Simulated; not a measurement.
# RuZrF6, r2SCAN with spin-orbit coupling: a self-consistent calculation at fixed positions

Program: an electronic-structure code (development build), plane waves with its own PAW datasets. The cell is a known structure type with other elements put in, then strained and with its atoms displaced. It was generated, and needn't be a real material.

## Input

Lengths are in Å, energies in eV and positions fractional. Keys for the starting density, mixing and convergence are left out.

```yaml
crystal:
  lattice:
    - [0.065781, 4.118697, 4.109953]
    - [4.095355, 0.065923, 4.109811]
    - [4.138127, 4.161327, 0.023151]
  atoms:
    - { symbol: Ru, position: [0.928311, 0.005428, 0.022277], spin: 2, spin_axis: [0.70512, 0.70908, 0.00394] }
    - { symbol: Zr, position: [0.480898, 0.50102, 0.516733] }
    - { symbol: F, position: [0.757926, 0.221197, 0.298256] }
    - { symbol: F, position: [0.200992, 0.757515, 0.255733] }
    - { symbol: F, position: [0.210309, 0.728903, 0.797752] }
    - { symbol: F, position: [0.744179, 0.270137, 0.817887] }
    - { symbol: F, position: [0.21392, 0.233218, 0.735736] }
    - { symbol: F, position: [0.749122, 0.782715, 0.261024] }
kpoints:
  mp_grid: { grid: [4, 4, 4], shift: [0.0, 0.0, 0.5] }
magnetization:
  noncollinear: true
  spin_orbit: true
scf:
  occupations: { method: fermi_dirac }
hamiltonian:
  pseudopotentials: { kind: paw_fr }
  xc: r2scan
basis:
  ecutwfc: 500
```

## Result

- Free energy: -14933.2884 eV per cell, -1866.6610 eV per atom (its zero depends on the PAW datasets)
- Energy extrapolated to zero smearing: -14933.2700 eV per cell
- Valence electrons: 70
- k-points at the start of the run: 64
- Spin: spinor wavefunctions
- Total spin moment of the cell: about (0.0, 0.0, 0.0) μB

Electrons near each atom are the smooth valence density's integral over a sphere (radii in Å: Ru 1.40, Zr 1.40, F 0.96). The spheres may overlap, only waves up to 11 Å⁻¹ are summed, and the values aren't ionic charges. The spin moments are the program's own, under a smooth weight round each atom that overlaps its neighbours', so an atom can show some of a neighbour's spin and they needn't add up to the total.

| Atom | Electrons | Spin moment (x, y, z), μB |
|---|---|---|
| Ru 1 | 16.90 | -0.33, -0.33, 0.00 |
| Zr 2 | 9.87 | 0.28, 0.28, 0.00 |
| F 3 | 6.77 | 0.00, 0.00, 0.00 |
| F 4 | 6.74 | -0.01, -0.01, 0.00 |
| F 5 | 6.76 | 0.00, 0.00, 0.00 |
| F 6 | 7.00 | -0.08, -0.08, 0.00 |
| F 7 | 6.74 | 0.00, 0.00, 0.00 |
| F 8 | 6.97 | -0.07, -0.07, 0.00 |

Long-wave Fourier components of the smooth valence density, as its integral over the cell times exp(-iG·r), in electrons:

| h k l | d, Å | Re | Im |
|---|---|---|---|
| 1 1 1 | 4.790 | 11.1 | 2.90 |
| 0 0 1 | 4.754 | 5.52 | -1.43 |
| 1 0 0 | 4.688 | 8.06 | 4.88 |
| 0 1 0 | 4.688 | 6.00 | -0.38 |
| 1 0 1 | 4.106 | 31.2 | 3.45 |
| 1 1 0 | 4.098 | 30.4 | 8.98 |
| 0 1 1 | 4.083 | 30.3 | -5.30 |
| 1 1 2 | 2.934 | 6.10 | 8.67 |
| 2 1 1 | 2.909 | 3.83 | 5.33 |
| 1 2 1 | 2.900 | 4.11 | -1.48 |
| 0 1 -1 | 2.893 | 3.19 | 5.41 |
| 1 0 -1 | 2.884 | 2.48 | 5.31 |
| 1 -1 0 | 2.857 | 3.30 | 4.63 |
| 2 1 2 | 2.498 | -2.04 | 7.29 |

This state isn't known to be the ground state.
